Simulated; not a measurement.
# Cl6Fe2, r2SCAN: a self-consistent calculation at fixed positions

Program: an electronic-structure code (development build), plane waves with its own PAW datasets. The cell is a known structure type with other elements put in, at an estimated volume. It was generated, and needn't be a real material.

## Input

Lengths are in Å, energies in eV and positions fractional. Keys for the starting density, mixing and convergence are left out.

```yaml
crystal:
  lattice:
    - [6.104731, 0.0, 0.0]
    - [-3.052365, 5.286856, 0.0]
    - [0.0, 0.0, 5.634293]
  atoms:
    - { symbol: Cl, position: [0.31, 0.0, 0.25] }
    - { symbol: Cl, position: [0.31, 0.31, 0.75] }
    - { symbol: Cl, position: [0.0, 0.31, 0.25] }
    - { symbol: Cl, position: [0.69, 0.0, 0.75] }
    - { symbol: Cl, position: [0.69, 0.69, 0.25] }
    - { symbol: Cl, position: [0.0, 0.69, 0.75] }
    - { symbol: Fe, position: [0.0, 0.0, 0.0] }
    - { symbol: Fe, position: [0.0, 0.0, 0.5] }
kpoints:
  mp_grid: { grid: [4, 4, 3], shift: [0.0, 0.0, 0.0] }
magnetization:
  spin_polarized: false
scf:
  occupations: { method: fermi_dirac, width: 0.1014 }
  lower_state_search: "off"
hamiltonian:
  pseudopotentials: { kind: paw }
  xc: r2scan
basis:
  ecutwfc: 500
```

## Result

- Free energy: -15478.2213 eV per cell, -1934.7777 eV per atom (its zero depends on the PAW datasets)
- Energy extrapolated to zero smearing: -15478.0584 eV per cell
- Valence electrons: 74
- k-points at the start of the run: 8
- Spin: not polarised

Electrons near each atom are the smooth valence density's integral over a sphere (radii in Å: Cl 1.28, Fe 1.40). The spheres may overlap, only waves up to 11 Å⁻¹ are summed, and the values aren't ionic charges.

| Atom | Electrons |
|---|---|
| Cl 1 | 6.17 |
| Cl 2 | 6.17 |
| Cl 3 | 6.17 |
| Cl 4 | 6.17 |
| Cl 5 | 6.17 |
| Cl 6 | 6.17 |
| Fe 7 | 15.61 |
| Fe 8 | 15.61 |

Long-wave Fourier components of the smooth valence density, as the integral over the cell of the density times exp(-iG·r), in electrons:

| h k l | d, Å | Re | Im |
|---|---|---|---|
| 0 1 0 | 5.287 | 30.9 | 0.00 |
| 1 0 0 | 5.287 | 30.9 | 0.00 |
| 1 -1 0 | 5.287 | 30.9 | 0.00 |
| 1 1 0 | 3.052 | 12.5 | 0.00 |
| 2 -1 0 | 3.052 | 12.5 | 0.00 |
| 1 -2 0 | 3.052 | 12.5 | 0.00 |
| 0 0 2 | 2.817 | 2.76 | 0.00 |
| 1 1 1 | 2.684 | -14.6 | 0.00 |
| 1 1 -1 | 2.684 | 14.6 | 0.00 |
| 2 -1 1 | 2.684 | 14.6 | 0.00 |
| 2 -1 -1 | 2.684 | -14.6 | 0.00 |
| 1 -2 1 | 2.684 | -14.6 | 0.00 |
| 1 -2 -1 | 2.684 | 14.6 | 0.00 |
| 0 2 0 | 2.643 | 18.0 | 0.00 |

This state isn't known to be the ground state. Spin polarisation was switched off, and a magnetic state may lie much lower.
